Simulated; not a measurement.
# AlTi, a composed functional: a self-consistent calculation at fixed positions

Program: an electronic-structure code (development build), plane waves with its own PAW datasets. The cell is a known structure type with other elements put in, then strained and with its atoms displaced. It was generated, and needn't be a real material.

## Input

Lengths are in Å, energies in eV and positions fractional. Keys for the starting density, mixing and convergence are left out.

```yaml
crystal:
  lattice:
    - [3.117008, 0.006923, -0.006851]
    - [0.006923, 3.14119, -0.022809]
    - [-0.006851, -0.022809, 3.132386]
  atoms:
    - { symbol: Al, position: [0.001186, 0.960398, 0.039374] }
    - { symbol: Ti, position: [0.511303, 0.518677, 0.447903] }
kpoints:
  mp_grid: { grid: [4, 4, 4], shift: [0, 0, 0] }
magnetization:
  spin_polarized: false
scf:
  occupations: { method: fermi_dirac, width: 0.1412 }
hamiltonian:
  pseudopotentials: { kind: paw }
  xc:
    exchange: pbe
    correlation: pbe
    exx: { coeff: 0.192, omega: 0.135 }
basis:
  ecutwfc: 420
```

## Result

The hybrid ran on the mesh above. Its free energy and density were then corrected to a 6×6×6 mesh, by adding the change that a PBE run showed between the two meshes.

- Free energy: -3037.0464 eV per cell, -1518.5232 eV per atom (its zero depends on the PAW datasets)
- Valence electrons: 15
- k-points at the start of the run: 36
- Spin: not polarised

Electrons near each atom are the smooth valence density's integral over a sphere (radii in Å: Al 1.40, Ti 1.40). The spheres may overlap, only waves up to 11 Å⁻¹ are summed, and the values aren't ionic charges.

| Atom | Electrons |
|---|---|
| Al 1 | 2.45 |
| Ti 2 | 11.07 |

Long-wave Fourier components of the smooth valence density, as its integral over the cell times exp(-iG·r), in electrons:

| h k l | d, Å | Re | Im |
|---|---|---|---|
| 0 1 0 | 3.141 | -6.89 | 1.09 |
| 0 0 1 | 3.132 | -6.52 | -2.65 |
| 1 0 0 | 3.117 | -6.88 | 0.54 |
| 0 1 -1 | 2.234 | 4.84 | -2.32 |
| 1 1 0 | 2.217 | 5.22 | -1.00 |
| 1 0 -1 | 2.214 | 4.89 | -2.07 |
| 1 -1 0 | 2.208 | 5.28 | 0.25 |
| 1 0 1 | 2.205 | 5.10 | 1.35 |
| 0 1 1 | 2.202 | 5.17 | 1.10 |
| 1 1 -1 | 1.821 | -3.85 | 1.95 |
| 1 -1 1 | 1.810 | -4.07 | -1.40 |
| 1 1 1 | 1.798 | -4.28 | -0.57 |
| 1 -1 -1 | 1.798 | -4.16 | 1.14 |
| 0 2 0 | 1.571 | 3.26 | -0.86 |

This state isn't known to be the ground state.
